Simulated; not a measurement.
# Se2CuY, PBEsol: a self-consistent calculation at fixed positions

Program: an electronic-structure code (development build), plane waves with its own PAW datasets. The cell is a known structure type with other elements put in, at an estimated volume. It was generated, and needn't be a real material.

## Input

Lengths are in Å, energies in eV and positions fractional. Keys for the starting density, mixing and convergence are left out.

```yaml
crystal:
  lattice:
    - [2.019658, 3.498148, 0.0]
    - [-2.019658, 3.498148, 0.0]
    - [0.0, 0.0, 6.597849]
  atoms:
    - { symbol: Se, position: [0.3333, 0.3334, 0.776] }
    - { symbol: Se, position: [0.6667, 0.6666, 0.2542] }
    - { symbol: Cu, position: [0.3333, 0.3334, 0.4126] }
    - { symbol: "Y", position: [0.0, 0.0, 0.0] }
kpoints:
  mp_grid: { grid: [5, 5, 3], shift: [0.0, 0.0, 0.5] }
magnetization:
  spin_polarized: false
scf:
  occupations: { method: fermi_dirac, width: 0.0291 }
  lower_state_search: "off"
hamiltonian:
  pseudopotentials: { kind: paw }
  xc: pbesol
basis:
  ecutwfc: 420
```

## Result

- Free energy: -21236.9718 eV per cell, -5309.2429 eV per atom (its zero depends on the PAW datasets)
- Energy extrapolated to zero smearing: -21236.9718 eV per cell
- Valence electrons: 62
- k-points at the start of the run: 24
- Spin: not polarised

Electrons near each atom are the smooth valence density's integral over a sphere (radii in Å: Se 1.40, Cu 1.40, Y 1.40). The spheres may overlap, only waves up to 11 Å⁻¹ are summed, and the values aren't ionic charges.

| Atom | Electrons |
|---|---|
| Se 1 | 15.18 |
| Se 2 | 15.19 |
| Cu 3 | 18.41 |
| Y 4 | 8.86 |

Long-wave Fourier components of the smooth valence density, as the integral over the cell of the density times exp(-iG·r), in electrons:

| h k l | d, Å | Re | Im |
|---|---|---|---|
| 0 0 1 | 6.598 | -4.17 | -9.41 |
| 0 1 0 | 3.498 | -13.6 | -13.4 |
| 1 0 0 | 3.498 | -13.6 | -13.4 |
| 1 1 0 | 3.498 | -13.6 | 13.4 |
| 0 0 2 | 3.299 | -9.79 | 17.8 |
| 0 1 1 | 3.091 | 23.3 | 13.0 |
| 0 1 -1 | 3.091 | -1.55 | 5.14 |
| 1 0 1 | 3.091 | 23.3 | 13.0 |
| 1 0 -1 | 3.091 | -1.56 | 5.15 |
| 1 1 1 | 3.091 | -1.56 | -5.15 |
| 1 1 -1 | 3.091 | 23.3 | -13.0 |
| 0 1 2 | 2.400 | 22.2 | -13.0 |
| 0 1 -2 | 2.400 | -2.28 | 1.99 |
| 1 0 2 | 2.400 | 22.2 | -13.0 |

This state isn't known to be the ground state.
